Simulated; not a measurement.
# K2LuIrF6, r2SCAN0: a self-consistent calculation at fixed positions

Program: an electronic-structure code (development build), plane waves with its own PAW datasets. The cell is a known structure type with other elements put in, at an estimated volume. It was generated, and needn't be a real material.

## Input

Lengths are in Å, energies in eV and positions fractional. Keys for the starting density, mixing and convergence are left out.

```yaml
crystal:
  lattice:
    - [0.0, 3.958271, 3.958271]
    - [3.958271, 0.0, 3.958271]
    - [3.958271, 3.958271, 0.0]
  atoms:
    - { symbol: K, position: [0.25, 0.25, 0.25] }
    - { symbol: K, position: [0.75, 0.75, 0.75] }
    - { symbol: Lu, position: [0.5, 0.5, 0.5] }
    - { symbol: Ir, position: [0.0, 0.0, 0.0] }
    - { symbol: F, position: [0.7689, 0.2311, 0.2311] }
    - { symbol: F, position: [0.2311, 0.7689, 0.2311] }
    - { symbol: F, position: [0.2311, 0.7689, 0.7689] }
    - { symbol: F, position: [0.7689, 0.2311, 0.7689] }
    - { symbol: F, position: [0.2311, 0.2311, 0.7689] }
    - { symbol: F, position: [0.7689, 0.7689, 0.2311] }
kpoints:
  mp_grid: { grid: [2, 2, 2], shift: [0, 0, 0] }
magnetization:
  spin_polarized: false
scf:
  occupations: { method: fermi_dirac }
hamiltonian:
  pseudopotentials: { kind: paw }
  xc: r2scan0
basis:
  ecutwfc: 500
```

## Result

The hybrid ran on the mesh above. Its free energy and density were then corrected to a 4×4×4 mesh, by adding the change that an r2SCAN run showed between the two meshes.

- Free energy: -34623.0610 eV per cell, -3462.3061 eV per atom (its zero depends on the PAW datasets)
- Valence electrons: 102
- k-points at the start of the run: 3
- Spin: not polarised

Electrons near each atom are the smooth valence density's integral over a sphere (radii in Å: K 1.40, Lu 1.40, Ir 1.40, F 0.96). The spheres may overlap, only waves up to 11 Å⁻¹ are summed, and the values aren't ionic charges.

| Atom | Electrons |
|---|---|
| K 1 | 7.94 |
| K 2 | 7.94 |
| Lu 3 | 23.29 |
| Ir 4 | 18.17 |
| F 5 | 6.95 |
| F 6 | 6.95 |
| F 7 | 6.95 |
| F 8 | 6.95 |
| F 9 | 6.95 |
| F 10 | 6.95 |

Long-wave Fourier components of the smooth valence density, as its integral over the cell times exp(-iG·r), in electrons:

| h k l | d, Å | Re | Im |
|---|---|---|---|
| 0 0 1 | 4.571 | -3.00 | 0.00 |
| 0 1 0 | 4.571 | -3.00 | 0.00 |
| 1 0 0 | 4.571 | -3.00 | 0.00 |
| 1 1 1 | 4.571 | -3.00 | 0.00 |
| 0 1 1 | 3.958 | 32.0 | 0.00 |
| 1 0 1 | 3.958 | 32.0 | 0.00 |
| 1 1 0 | 3.958 | 32.0 | 0.00 |
| 0 1 -1 | 2.799 | 25.2 | 0.00 |
| 1 0 -1 | 2.799 | 25.2 | 0.00 |
| 1 1 2 | 2.799 | 25.2 | 0.00 |
| 1 2 1 | 2.799 | 25.2 | 0.00 |
| 1 -1 0 | 2.799 | 25.2 | 0.00 |
| 2 1 1 | 2.799 | 25.2 | 0.00 |
| 0 1 2 | 2.387 | -8.10 | 0.00 |

This state isn't known to be the ground state.
